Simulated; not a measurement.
# Co2As2, PBEsol +U: a self-consistent calculation at fixed positions

Program: an electronic-structure code (development build), plane waves with its own PAW datasets. The cell is a known structure type with other elements put in, at an estimated volume. It was generated, and needn't be a real material.

## Input

Lengths are in Å, energies in eV and positions fractional. Keys for the starting density, mixing and convergence are left out.

```yaml
crystal:
  lattice:
    - [2.67751319, 2.67751319, 0.0]
    - [-2.67751319, 2.67751319, 0.0]
    - [0.0, 0.0, 5.35502638]
  symmetry: { detect: false, time_reversal: true }
  atoms:
    - { symbol: Co, position: [0.0, 0.0, 0.0], spin: 4.0 }
    - { symbol: Co, position: [0.5, 0.5, 0.5], spin: 4.0 }
    - { symbol: As, position: [0.5, 0.0, 0.25] }
    - { symbol: As, position: [0.0, 0.5, 0.75] }
kpoints:
  mp_grid: { grid: [5, 5, 4], shift: [0.5, 0.5, 0.0] }
magnetization:
  spin_polarized: true
scf:
  occupations: { method: fermi_dirac }
hamiltonian:
  pseudopotentials: { kind: paw }
  xc: pbesol
  hubbard:
    projectors: all-electron-ortho-atomic
    sites: [{ species: Co, l: d, u_eff: 5.05 }]
basis:
  ecutwfc: 420
```

## Result

- Free energy: -19805.0358 eV per cell, -4951.2589 eV per atom (its zero depends on the PAW datasets)
- Energy extrapolated to zero smearing: -19805.0089 eV per cell
- Valence electrons: 64
- k-points at the start of the run: 51
- Spin: collinear
- Total spin moment of the cell: about 2.6 μB

Electrons near each atom are the smooth valence density's integral over a sphere (radii in Å: Co 1.39, As 1.40). The spheres may overlap, only waves up to 11 Å⁻¹ are summed, and the values aren't ionic charges. The spin moments are the program's own, from other spheres that don't overlap.

| Atom | Electrons | Spin moment, μB |
|---|---|---|
| Co 1 | 16.77 | 1.61 |
| Co 2 | 16.77 | 1.61 |
| As 3 | 14.21 | -0.20 |
| As 4 | 14.21 | -0.20 |

Long-wave Fourier components of the smooth valence density, as the integral over the cell of the density times exp(-iG·r), in electrons:

| h k l | d, Å | Re | Im |
|---|---|---|---|
| 0 1 1 | 3.092 | 25.5 | -20.4 |
| 0 1 -1 | 3.092 | 25.5 | 20.5 |
| 1 0 1 | 3.092 | 25.5 | 20.4 |
| 1 0 -1 | 3.092 | 25.5 | -20.5 |
| 1 -1 0 | 2.678 | 5.14 | -0.08 |
| 0 0 2 | 2.678 | 5.14 | 0.00 |
| 1 1 0 | 2.678 | 5.15 | 0.00 |
| 1 -1 2 | 1.893 | 31.8 | 0.02 |
| 1 -1 -2 | 1.893 | 31.8 | 0.02 |
| 2 0 0 | 1.893 | 31.8 | 0.02 |
| 0 2 0 | 1.893 | 31.8 | -0.02 |
| 1 1 2 | 1.893 | 31.7 | 0.00 |
| 1 1 -2 | 1.893 | 31.8 | 0.00 |
| 0 1 3 | 1.615 | 15.5 | 11.1 |

This state isn't known to be the ground state.
